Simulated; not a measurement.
# SnBr2, r2SCAN: a self-consistent calculation at fixed positions

Program: an electronic-structure code (development build), plane waves with its own PAW datasets. The cell is a known structure type with other elements put in, then strained and with its atoms displaced. It was generated, and needn't be a real material.

## Input

Lengths are in Å, energies in eV and positions fractional. Keys for the starting density, mixing and convergence are left out.

```yaml
crystal:
  lattice:
    - [1.939055, 3.391427, -0.049835]
    - [-1.854169, 3.342417, -0.02289]
    - [-0.039402, -0.061401, 5.720699]
  atoms:
    - { symbol: Sn, position: [0.131013, 0.88822, 0.049561] }
    - { symbol: Br, position: [0.728065, 0.709501, 0.268721] }
    - { symbol: Br, position: [0.353286, 0.25216, 0.643372] }
kpoints:
  mp_grid: { grid: [5, 6, 3], shift: [0.5, 0.5, 0.0] }
magnetization:
  spin_polarized: false
scf:
  occupations: { method: cold, width: 0.0859 }
  lower_state_search: "off"
hamiltonian:
  pseudopotentials: { kind: paw }
  xc: r2scan
basis:
  ecutwfc: 500
```

## Result

- Free energy: -11623.5113 eV per cell, -3874.5038 eV per atom (its zero depends on the PAW datasets)
- Energy extrapolated to zero smearing: -11623.5113 eV per cell
- Valence electrons: 28
- k-points at the start of the run: 45
- Spin: not polarised

Electrons near each atom are the smooth valence density's integral over a sphere (radii in Å: Sn 1.40, Br 1.40). The spheres may overlap, only waves up to 11 Å⁻¹ are summed, and the values aren't ionic charges.

| Atom | Electrons |
|---|---|
| Sn 1 | 12.36 |
| Br 2 | 6.43 |
| Br 3 | 6.12 |

Long-wave Fourier components of the smooth valence density, as the integral over the cell of the density times exp(-iG·r), in electrons:

| h k l | d, Å | Re | Im |
|---|---|---|---|
| 0 0 1 | 5.719 | 6.96 | -4.45 |
| 1 1 0 | 3.365 | 2.91 | -0.27 |
| 1 0 0 | 3.340 | 3.50 | -5.79 |
| 0 1 0 | 3.269 | 5.79 | 5.44 |
| 1 1 -1 | 2.928 | 11.8 | -0.30 |
| 1 0 -1 | 2.913 | 3.61 | -1.90 |
| 1 1 1 | 2.874 | 6.33 | -3.39 |
| 0 0 2 | 2.860 | 3.18 | -6.60 |
| 1 0 1 | 2.856 | 8.60 | -6.88 |
| 0 1 1 | 2.840 | 11.9 | 4.91 |
| 0 1 -1 | 2.836 | -0.26 | 7.28 |
| 1 1 -2 | 2.202 | 5.86 | 2.44 |
| 1 0 -2 | 2.197 | 7.33 | -2.85 |
| 1 1 2 | 2.157 | 6.27 | -3.00 |

This state isn't known to be the ground state.
